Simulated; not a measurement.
# YGa4Ti2, r2SCAN0: a self-consistent calculation at fixed positions

Program: an electronic-structure code (development build), plane waves with its own PAW datasets. The cell is strained, with displaced atoms. It was generated, and needn't be a real material.

## Input

Lengths are in Å, energies in eV and positions fractional. Keys for the starting density, mixing and convergence are left out.

```yaml
crystal:
  lattice:
    - [-3.315714, 3.394771, 2.73032]
    - [3.363464, -3.384603, 2.776317]
    - [3.294771, 3.36366, -2.717875]
  atoms:
    - { symbol: "Y", position: [0.993029, 0.998106, 0.996073] }
    - { symbol: Ga, position: [0.314875, 0.307475, 0.587721] }
    - { symbol: Ga, position: [0.328938, 0.720737, 0.016167] }
    - { symbol: Ga, position: [0.716535, 0.703145, 0.409738] }
    - { symbol: Ga, position: [0.699153, 0.306469, 0.989376] }
    - { symbol: Ti, position: [0.745318, 0.229447, 0.516045] }
    - { symbol: Ti, position: [0.247679, 0.748531, 0.503353] }
kpoints:
  mp_grid: { grid: [3, 3, 2], shift: [0, 0, 0] }
magnetization:
  spin_polarized: false
scf:
  occupations: { method: fermi_dirac }
hamiltonian:
  pseudopotentials: { kind: paw }
  xc: r2scan0
basis:
  ecutwfc: 500
```

## Result

The hybrid ran on the mesh above. Its free energy and density were then corrected to a 4×4×4 mesh, by adding the change that an r2SCAN run showed between the two meshes.

- Free energy: -24025.6033 eV per cell, -3432.2290 eV per atom (its zero depends on the PAW datasets)
- Valence electrons: 87
- k-points at the start of the run: 10
- Spin: not polarised

Electrons near each atom are the smooth valence density's integral over a sphere (radii in Å: Y 1.40, Ga 1.40, Ti 1.40). The spheres may overlap, only waves up to 11 Å⁻¹ are summed, and the values aren't ionic charges.

| Atom | Electrons |
|---|---|
| Y 1 | 8.83 |
| Ga 2 | 12.25 |
| Ga 3 | 12.20 |
| Ga 4 | 12.26 |
| Ga 5 | 12.24 |
| Ti 6 | 10.87 |
| Ti 7 | 10.83 |

Long-wave Fourier components of the smooth valence density, as its integral over the cell times exp(-iG·r), in electrons:

| h k l | d, Å | Re | Im |
|---|---|---|---|
| 1 -1 0 | 4.758 | -6.57 | -0.23 |
| 0 0 1 | 4.728 | -8.11 | 0.84 |
| 0 1 0 | 4.280 | -4.07 | 0.89 |
| 1 0 0 | 4.277 | -7.71 | 1.73 |
| 0 1 -1 | 4.261 | -6.74 | 0.39 |
| 1 0 -1 | 4.207 | -3.81 | 1.27 |
| 1 -1 1 | 3.379 | -9.04 | -0.15 |
| 1 -1 -1 | 3.329 | -10.5 | 1.22 |
| 1 1 -1 | 2.753 | 26.3 | -7.01 |
| 1 -2 1 | 2.654 | 17.3 | 0.92 |
| 1 0 1 | 2.651 | 8.84 | -0.01 |
| 1 -2 0 | 2.646 | 10.8 | 1.58 |
| 2 -1 0 | 2.643 | 13.9 | -0.24 |
| 0 1 1 | 2.639 | 14.0 | 0.13 |

This state isn't known to be the ground state.
